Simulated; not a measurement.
# I2Tm2O2, r2SCAN +U with spin-orbit coupling: a self-consistent calculation at fixed positions

Program: an electronic-structure code (development build), plane waves with its own PAW datasets. The cell matches entry 2310429 of the Crystallography Open Database, at 0.977 times its volume per atom.

## Input

Lengths are in Å, energies in eV and positions fractional. Keys for the starting density, mixing and convergence are left out.

```yaml
crystal:
  lattice:
    - [3.856374, 0.0, 0.0]
    - [0.0, 3.856374, 0.0]
    - [0.0, 0.0, 9.09378]
  atoms:
    - { symbol: I, position: [0.0, 0.5, 0.68] }
    - { symbol: I, position: [0.5, 0.0, 0.32] }
    - { symbol: Tm, position: [0.0, 0.5, 0.125], spin: 2, spin_axis: [1.0, 0.0, 0.0] }
    - { symbol: Tm, position: [0.5, 0.0, 0.875], spin: 2, spin_axis: [1.0, 0.0, 0.0] }
    - { symbol: O, position: [0.0, 0.0, 0.0] }
    - { symbol: O, position: [0.5, 0.5, 0.0] }
kpoints:
  mp_grid: { grid: [5, 5, 2], shift: [0.0, 0.0, 0.0] }
magnetization:
  noncollinear: true
  spin_orbit: true
scf:
  occupations: { method: cold, width: 0.1129 }
hamiltonian:
  pseudopotentials: { kind: paw_fr }
  xc: r2scan
  hubbard:
    projectors: all-electron-ortho-atomic
    sites: [{ species: Tm, l: f, u_eff: 7.44 }]
basis:
  ecutwfc: 500
```

## Result

- Free energy: -41980.1837 eV per cell, -6996.6973 eV per atom (its zero depends on the PAW datasets)
- Energy extrapolated to zero smearing: -41980.1837 eV per cell
- Valence electrons: 92
- k-points at the start of the run: 50 (the crystal's symmetry wasn't imposed)
- Spin: spinor wavefunctions
- Total spin moment of the cell: about (3.9, 0.0, 0.0) μB

Electrons near each atom are the smooth valence density's integral over a sphere (radii in Å: I 1.40, Tm 1.40, O 0.95). The spheres may overlap, only waves up to 11 Å⁻¹ are summed, and the values aren't ionic charges. The spin moments are the program's own, under a smooth weight round each atom that overlaps its neighbours', so an atom can show some of a neighbour's spin and they needn't add up to the total.

| Atom | Electrons | Spin moment (x, y, z), μB |
|---|---|---|
| I 1 | 15.16 | 0.00, 0.00, 0.00 |
| I 2 | 15.16 | 0.00, 0.00, 0.00 |
| Tm 3 | 20.79 | 1.89, 0.00, 0.00 |
| Tm 4 | 20.79 | 1.89, 0.00, 0.00 |
| O 5 | 5.80 | 0.05, 0.00, 0.00 |
| O 6 | 5.80 | 0.05, 0.00, 0.00 |

Eigenvalues of the Hubbard occupation matrices (spin and orbital together):

- Tm 3 4f: 0.01 0.01 1.00 1.00 1.00 1.00 1.00 1.00 1.00 1.00 1.00 1.00 1.00 1.00
- Tm 4 4f: 0.01 0.01 1.00 1.00 1.00 1.00 1.00 1.00 1.00 1.00 1.00 1.00 1.00 1.00

Long-wave Fourier components of the smooth valence density, as its integral over the cell times exp(-iG·r), in electrons:

| h k l | d, Å | Re | Im |
|---|---|---|---|
| 0 0 1 | 9.094 | 28.8 | 0.00 |
| 0 0 2 | 4.547 | -5.96 | 0.00 |
| 0 1 1 | 3.550 | 0.00 | 3.00 |
| 0 1 -1 | 3.550 | 0.00 | -2.99 |
| 1 0 1 | 3.550 | 0.00 | -3.00 |
| 1 0 -1 | 3.550 | 0.00 | 3.00 |
| 0 0 3 | 3.031 | 6.78 | 0.00 |
| 0 1 2 | 2.941 | 0.00 | 46.2 |
| 0 1 -2 | 2.941 | 0.00 | -46.1 |
| 1 0 2 | 2.941 | 0.00 | -46.2 |
| 1 0 -2 | 2.941 | 0.00 | 46.2 |
| 1 1 0 | 2.727 | -39.3 | 0.00 |
| 1 -1 0 | 2.727 | -39.3 | 0.00 |
| 1 1 1 | 2.612 | -4.36 | 0.00 |

This state isn't known to be the ground state. An open f shell has many self-consistent states, and a run often ends in a higher one.
